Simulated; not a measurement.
# S4Pr4Cs4, PBE: a self-consistent calculation at fixed positions

Program: an electronic-structure code (development build), plane waves with its own PAW datasets. The cell is a known structure type with other elements put in, at an estimated volume. It was generated, and needn't be a real material.

## Input

Lengths are in Å, energies in eV and positions fractional. Keys for the starting density, mixing and convergence are left out.

```yaml
crystal:
  lattice:
    - [4.94107926, 4.94107926, 0.0]
    - [0.0, 4.94107926, 8.05167331]
    - [4.94107926, 0.0, 8.05167331]
  atoms:
    - { symbol: S, position: [0.145, 0.105, 0.105] }
    - { symbol: S, position: [0.645, 0.605, 0.605] }
    - { symbol: S, position: [0.355, 0.395, 0.395] }
    - { symbol: S, position: [0.855, 0.895, 0.895] }
    - { symbol: Pr, position: [0.0, 0.25, 0.75], spin: 2.0 }
    - { symbol: Pr, position: [0.5, 0.75, 0.25], spin: 2.0 }
    - { symbol: Pr, position: [0.0, 0.75, 0.25], spin: 2.0 }
    - { symbol: Pr, position: [0.5, 0.25, 0.75], spin: 2.0 }
    - { symbol: Cs, position: [0.425, 0.825, 0.825] }
    - { symbol: Cs, position: [0.925, 0.325, 0.325] }
    - { symbol: Cs, position: [0.075, 0.675, 0.675] }
    - { symbol: Cs, position: [0.575, 0.175, 0.175] }
kpoints:
  mp_grid: { grid: [3, 3, 3], shift: [0.0, 0.5, 0.5] }
magnetization:
  spin_polarized: true
scf:
  occupations: { method: cold, width: 0.0195 }
hamiltonian:
  pseudopotentials: { kind: paw }
  xc: pbe
basis:
  ecutwfc: 420
```

## Result

- Free energy: -54040.0953 eV per cell, -4503.3413 eV per atom (its zero depends on the PAW datasets)
- Energy extrapolated to zero smearing: -54040.0945 eV per cell
- Valence electrons: 112
- k-points at the start of the run: 14 (the crystal's symmetry wasn't imposed)
- Spin: collinear
- Total spin moment of the cell: about 15.6 μB

Electrons near each atom are the smooth valence density's integral over a sphere (radii in Å: S 1.32, Pr 1.40, Cs 1.40). The spheres may overlap, only waves up to 11 Å⁻¹ are summed, and the values aren't ionic charges. The spin moments are the program's own, from other spheres that don't overlap.

| Atom | Electrons | Spin moment, μB |
|---|---|---|
| S 1 | 5.30 | -0.01 |
| S 2 | 5.30 | -0.01 |
| S 3 | 5.30 | 0.00 |
| S 4 | 5.30 | 0.00 |
| Pr 5 | 10.59 | 2.74 |
| Pr 6 | 10.59 | 2.74 |
| Pr 7 | 10.59 | 2.74 |
| Pr 8 | 10.59 | 2.74 |
| Cs 9 | 6.72 | 0.12 |
| Cs 10 | 6.72 | 0.12 |
| Cs 11 | 6.72 | 0.12 |
| Cs 12 | 6.72 | 0.12 |

Long-wave Fourier components of the smooth valence density, as its integral over the cell times exp(-iG·r), in electrons:

| h k l | d, Å | Re | Im |
|---|---|---|---|
| 0 1 1 | 8.052 | 33.4 | 0.00 |
| 1 0 1 | 4.941 | 0.00 | 0.02 |
| 1 1 0 | 4.941 | 0.00 | 0.02 |
| 1 0 -1 | 4.211 | -0.03 | 0.01 |
| 1 1 2 | 4.211 | 0.03 | 0.01 |
| 1 2 1 | 4.211 | 0.03 | 0.01 |
| 1 -1 0 | 4.211 | -0.03 | 0.01 |
| 0 2 2 | 4.026 | 12.3 | 0.00 |
| 0 1 -1 | 3.494 | 1.84 | 0.00 |
| 2 1 1 | 3.494 | -1.84 | 0.00 |
| 0 0 2 | 3.205 | -29.9 | 0.00 |
| 0 2 0 | 3.205 | -29.9 | 0.00 |
| 2 0 0 | 3.205 | 29.9 | 0.00 |
| 2 2 2 | 3.205 | 29.9 | 0.00 |

This state isn't known to be the ground state. An open f shell has many self-consistent states, and a run often ends in a higher one.
